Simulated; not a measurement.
# YN, a composed functional: a self-consistent calculation at fixed positions

Program: an electronic-structure code (development build), plane waves with its own PAW datasets. The cell is a known structure type with other elements put in, at an estimated volume. It was generated, and needn't be a real material.

## Input

Lengths are in Å, energies in eV and positions fractional. Keys for the starting density, mixing and convergence are left out.

```yaml
crystal:
  lattice:
    - [0.0, 2.395304, 2.395304]
    - [2.395304, 0.0, 2.395304]
    - [2.395304, 2.395304, 0.0]
  atoms:
    - { symbol: "Y", position: [0.0, 0.0, 0.0] }
    - { symbol: "N", position: [0.5, 0.5, 0.5] }
kpoints:
  mp_grid: { grid: [6, 6, 6], shift: [0.0, 0.0, 0.0] }
magnetization:
  spin_polarized: false
scf:
  occupations: { method: fermi_dirac, width: 0.0575 }
  lower_state_search: "off"
hamiltonian:
  pseudopotentials: { kind: paw }
  xc: { exchange: r2scan, correlation: pbe }
basis:
  ecutwfc: 500
```

## Result

- Free energy: -4248.1567 eV per cell, -2124.0784 eV per atom (its zero depends on the PAW datasets)
- Energy extrapolated to zero smearing: -4248.1567 eV per cell
- Valence electrons: 16
- k-points at the start of the run: 16
- Spin: not polarised

Electrons near each atom are the smooth valence density's integral over a sphere (radii in Å: Y 1.40, N 1.02). The spheres may overlap, only waves up to 11 Å⁻¹ are summed, and the values aren't ionic charges.

| Atom | Electrons |
|---|---|
| Y 1 | 9.11 |
| N 2 | 4.96 |

Long-wave Fourier components of the smooth valence density, as its integral over the cell times exp(-iG·r), in electrons:

| h k l | d, Å | Re | Im |
|---|---|---|---|
| 0 0 1 | 2.766 | 1.48 | 0.00 |
| 0 1 0 | 2.766 | 1.48 | 0.00 |
| 1 0 0 | 2.766 | 1.48 | 0.00 |
| 1 1 1 | 2.766 | 1.48 | 0.00 |
| 0 1 1 | 2.395 | 6.79 | 0.00 |
| 1 0 1 | 2.395 | 6.79 | 0.00 |
| 1 1 0 | 2.395 | 6.79 | 0.00 |
| 0 1 -1 | 1.694 | 3.26 | 0.00 |
| 1 0 -1 | 1.694 | 3.26 | 0.00 |
| 1 1 2 | 1.694 | 3.26 | 0.00 |
| 1 2 1 | 1.694 | 3.26 | 0.00 |
| 1 -1 0 | 1.694 | 3.26 | 0.00 |
| 2 1 1 | 1.694 | 3.26 | 0.00 |
| 1 1 -1 | 1.444 | 0.23 | 0.00 |

This state isn't known to be the ground state.
